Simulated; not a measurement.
# K2Ga2Sb2, PBE: a self-consistent calculation at fixed positions

Program: an electronic-structure code (development build), plane waves with its own PAW datasets. The cell is a known structure type with other elements put in, at an estimated volume. It was generated, and needn't be a real material.

## Input

Lengths are in Å, energies in eV and positions fractional. Keys for the starting density, mixing and convergence are left out.

```yaml
crystal:
  lattice:
    - [2.120793, 3.673321, 0.0]
    - [-2.120793, 3.673321, 0.0]
    - [0.0, 0.0, 12.81349]
  atoms:
    - { symbol: K, position: [0.3333, 0.3334, 0.7018] }
    - { symbol: K, position: [0.6666, 0.6667, 0.2018] }
    - { symbol: Ga, position: [0.0, 0.0, 0.0] }
    - { symbol: Ga, position: [0.0, 0.0, 0.5] }
    - { symbol: Sb, position: [0.3333, 0.3334, 0.3923] }
    - { symbol: Sb, position: [0.6666, 0.6667, 0.8923] }
kpoints:
  mp_grid: { grid: [5, 5, 2], shift: [0.0, 0.0, 0.5] }
magnetization:
  spin_polarized: false
scf:
  occupations: { method: fermi_dirac }
  lower_state_search: "off"
hamiltonian:
  pseudopotentials: { kind: paw }
  xc: pbe
basis:
  ecutwfc: 420
```

## Result

- Free energy: -23611.5150 eV per cell, -3935.2525 eV per atom (its zero depends on the PAW datasets)
- Energy extrapolated to zero smearing: -23611.4343 eV per cell
- Valence electrons: 74
- k-points at the start of the run: 15
- Spin: not polarised

Electrons near each atom are the smooth valence density's integral over a sphere (radii in Å: K 1.40, Ga 1.40, Sb 1.40). The spheres may overlap, only waves up to 11 Å⁻¹ are summed, and the values aren't ionic charges.

| Atom | Electrons |
|---|---|
| K 1 | 7.83 |
| K 2 | 7.83 |
| Ga 3 | 11.84 |
| Ga 4 | 11.84 |
| Sb 5 | 13.08 |
| Sb 6 | 13.08 |

Long-wave Fourier components of the smooth valence density, as its integral over the cell times exp(-iG·r), in electrons:

| h k l | d, Å | Re | Im |
|---|---|---|---|
| 0 0 2 | 6.407 | 16.8 | 17.0 |
| 1 0 0 | 3.673 | 3.83 | -0.01 |
| 0 1 0 | 3.673 | 3.83 | 0.01 |
| 1 1 0 | 3.673 | 3.84 | 0.00 |
| 1 0 1 | 3.531 | -1.42 | 16.5 |
| 1 0 -1 | 3.531 | 1.41 | 16.5 |
| 0 1 1 | 3.531 | -1.41 | 16.5 |
| 0 1 -1 | 3.531 | 1.42 | 16.5 |
| 1 1 1 | 3.531 | 1.41 | -16.5 |
| 1 1 -1 | 3.531 | -1.41 | -16.5 |
| 0 0 4 | 3.203 | 5.53 | 17.5 |
| 1 0 2 | 3.187 | 21.1 | -6.14 |
| 1 0 -2 | 3.187 | 21.1 | 6.14 |
| 0 1 2 | 3.187 | 21.1 | -6.14 |

This state isn't known to be the ground state.
